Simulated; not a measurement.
# O5Sr6Ge2P2, r2SCAN: a self-consistent calculation at fixed positions

Program: an electronic-structure code (development build), plane waves with its own PAW datasets. The cell is a crystal's, with a point defect. It was generated, and needn't be a real material.

## Input

Lengths are in Å, energies in eV and positions fractional. Keys for the starting density, mixing and convergence are left out.

```yaml
crystal:
  lattice:
    - [5.425887, -0.116331, 0.157081]
    - [-2.813689, 4.704021, -0.065986]
    - [0.379515, 0.035026, 12.793345]
  atoms:
    - { symbol: O, position: [0.476335, 0.022682, 0.237722] }
    - { symbol: O, position: [0.498671, 0.514112, 0.743714] }
    - { symbol: O, position: [0.992486, 0.468467, 0.252018] }
    - { symbol: O, position: [0.458725, 0.965083, 0.748567] }
    - { symbol: O, position: [0.525445, 0.492299, 0.241948] }
    - { symbol: Sr, position: [0.971012, 0.009516, 0.253635] }
    - { symbol: Sr, position: [0.996689, 0.00685, 0.748386] }
    - { symbol: Sr, position: [0.339888, 0.658243, 0.094256] }
    - { symbol: Sr, position: [0.675336, 0.348609, 0.597518] }
    - { symbol: Sr, position: [0.335947, 0.646294, 0.406042] }
    - { symbol: Sr, position: [0.660735, 0.357144, 0.901632] }
    - { symbol: Ge, position: [0.318569, 0.657442, 0.750001] }
    - { symbol: Ge, position: [0.663717, 0.326525, 0.252883] }
    - { symbol: P, position: [0.989726, 0.999183, 0.003679] }
    - { symbol: P, position: [0.994866, 0.01457, 0.499233] }
kpoints:
  mp_grid: { grid: [4, 4, 2], shift: [0.5, 0.0, 0.5] }
magnetization:
  spin_polarized: false
scf:
  occupations: { method: fermi_dirac }
  lower_state_search: "off"
hamiltonian:
  pseudopotentials: { kind: paw }
  xc: r2scan
basis:
  ecutwfc: 500
```

## Result

- Free energy: -34302.4716 eV per cell, -2286.8314 eV per atom (its zero depends on the PAW datasets)
- Energy extrapolated to zero smearing: -34302.3918 eV per cell
- Valence electrons: 128
- k-points at the start of the run: 16
- Spin: not polarised

Electrons near each atom are the smooth valence density's integral over a sphere (radii in Å: O 0.95, Sr 1.40, Ge 1.40, P 1.39). The spheres may overlap, only waves up to 11 Å⁻¹ are summed, and the values aren't ionic charges.

| Atom | Electrons |
|---|---|
| O 1 | 6.17 |
| O 2 | 6.02 |
| O 3 | 6.04 |
| O 4 | 6.16 |
| O 5 | 6.12 |
| Sr 6 | 8.10 |
| Sr 7 | 8.08 |
| Sr 8 | 8.05 |
| Sr 9 | 8.05 |
| Sr 10 | 8.02 |
| Sr 11 | 8.01 |
| Ge 12 | 16.33 |
| Ge 13 | 18.27 |
| P 14 | 4.34 |
| P 15 | 4.34 |

Long-wave Fourier components of the smooth valence density, as its integral over the cell times exp(-iG·r), in electrons:

| h k l | d, Å | Re | Im |
|---|---|---|---|
| 0 0 1 | 12.777 | -0.24 | -5.60 |
| 0 0 2 | 6.388 | -49.6 | -1.32 |
| 1 -1 0 | 4.769 | -7.78 | 1.36 |
| 0 1 0 | 4.643 | -12.7 | -1.71 |
| 1 0 0 | 4.592 | -19.7 | -0.03 |
| 1 -1 1 | 4.539 | -6.30 | 4.22 |
| 1 -1 -1 | 4.399 | 6.79 | -5.40 |
| 1 0 1 | 4.397 | 9.00 | -4.29 |
| 0 1 1 | 4.374 | -10.8 | 4.44 |
| 0 1 -1 | 4.353 | 11.7 | -2.57 |
| 0 0 3 | 4.259 | 0.06 | 4.47 |
| 1 0 -1 | 4.250 | -11.2 | 3.50 |
| 1 -1 2 | 3.912 | 7.53 | 1.24 |
| 1 0 2 | 3.827 | 14.5 | 1.99 |

This state isn't known to be the ground state.
